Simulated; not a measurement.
# CuCrS2, LDA +U: a self-consistent calculation at fixed positions

Program: an electronic-structure code (development build), plane waves with its own PAW datasets. The cell is strained, with displaced atoms. It was generated, and needn't be a real material.

## Input

Lengths are in Å, energies in eV and positions fractional. Keys for the starting density, mixing and convergence are left out.

```yaml
crystal:
  lattice:
    - [3.494824, -0.041509, -0.026454]
    - [-1.78336, 3.082383, 0.002097]
    - [-0.023394, -2.064091, 6.298598]
  atoms:
    - { symbol: Cu, position: [0.143415, 0.29474, 0.444123], spin: 1.0 }
    - { symbol: Cr, position: [0.935153, 0.905757, 0.984787], spin: 3.0 }
    - { symbol: S, position: [0.303671, 0.491762, 0.731861], spin: 0.0 }
    - { symbol: S, position: [0.806616, 0.590812, 0.278643], spin: 0.0 }
kpoints:
  mp_grid: { grid: [6, 6, 3], shift: [0.0, 0.0, 0.0] }
magnetization:
  spin_polarized: true
  magnetic_field: 110.93
scf:
  occupations: { method: methfessel_paxton, width: 0.0299 }
hamiltonian:
  pseudopotentials: { kind: paw }
  xc: lda
  hubbard:
    projectors: all-electron-ortho-atomic
    sites:
      - { species: Cr, l: d, u_eff: 5.92 }
      - { species: Cu, l: d, u_eff: 1.25 }
basis:
  ecutwfc: 420
```

## Result

- Free energy: -11614.3837 eV per cell, -2903.5959 eV per atom (its zero depends on the PAW datasets)
- Energy extrapolated to zero smearing: -11614.3837 eV per cell
- Valence electrons: 45
- k-points at the start of the run: 56
- Spin: collinear
- Total spin moment of the cell: about 3.4 μB

Electrons near each atom are the smooth valence density's integral over a sphere (radii in Å: Cu 1.40, Cr 1.40, S 1.32). The spheres may overlap, only waves up to 11 Å⁻¹ are summed, and the values aren't ionic charges. The spin moments are the program's own, from other spheres that don't overlap.

| Atom | Electrons | Spin moment, μB |
|---|---|---|
| Cu 1 | 19.57 | -0.17 |
| Cr 2 | 13.10 | 3.47 |
| S 3 | 5.91 | -0.21 |
| S 4 | 5.51 | -0.14 |

Long-wave Fourier components of the smooth valence density, as the integral over the cell of the density times exp(-iG·r), in electrons:

| h k l | d, Å | Re | Im |
|---|---|---|---|
| 0 0 1 | 6.290 | -5.64 | -4.80 |
| 0 0 2 | 3.145 | 15.4 | 11.8 |
| 1 -1 0 | 3.031 | 19.3 | 10.0 |
| 0 1 -1 | 3.025 | 16.0 | 16.5 |
| 1 0 0 | 2.959 | 17.5 | -7.61 |
| 1 -1 1 | 2.908 | 0.50 | -14.0 |
| 0 1 0 | 2.905 | -0.89 | -7.35 |
| 1 0 -1 | 2.876 | -0.33 | 17.9 |
| 1 -1 -1 | 2.582 | 0.47 | -10.1 |
| 0 1 -2 | 2.577 | 0.33 | -4.94 |
| 1 0 1 | 2.515 | -0.76 | 9.66 |
| 1 0 -2 | 2.370 | 8.14 | -11.3 |
| 0 1 1 | 2.369 | 6.44 | 17.4 |
| 1 -1 2 | 2.369 | 6.84 | 12.8 |

This state isn't known to be the ground state.
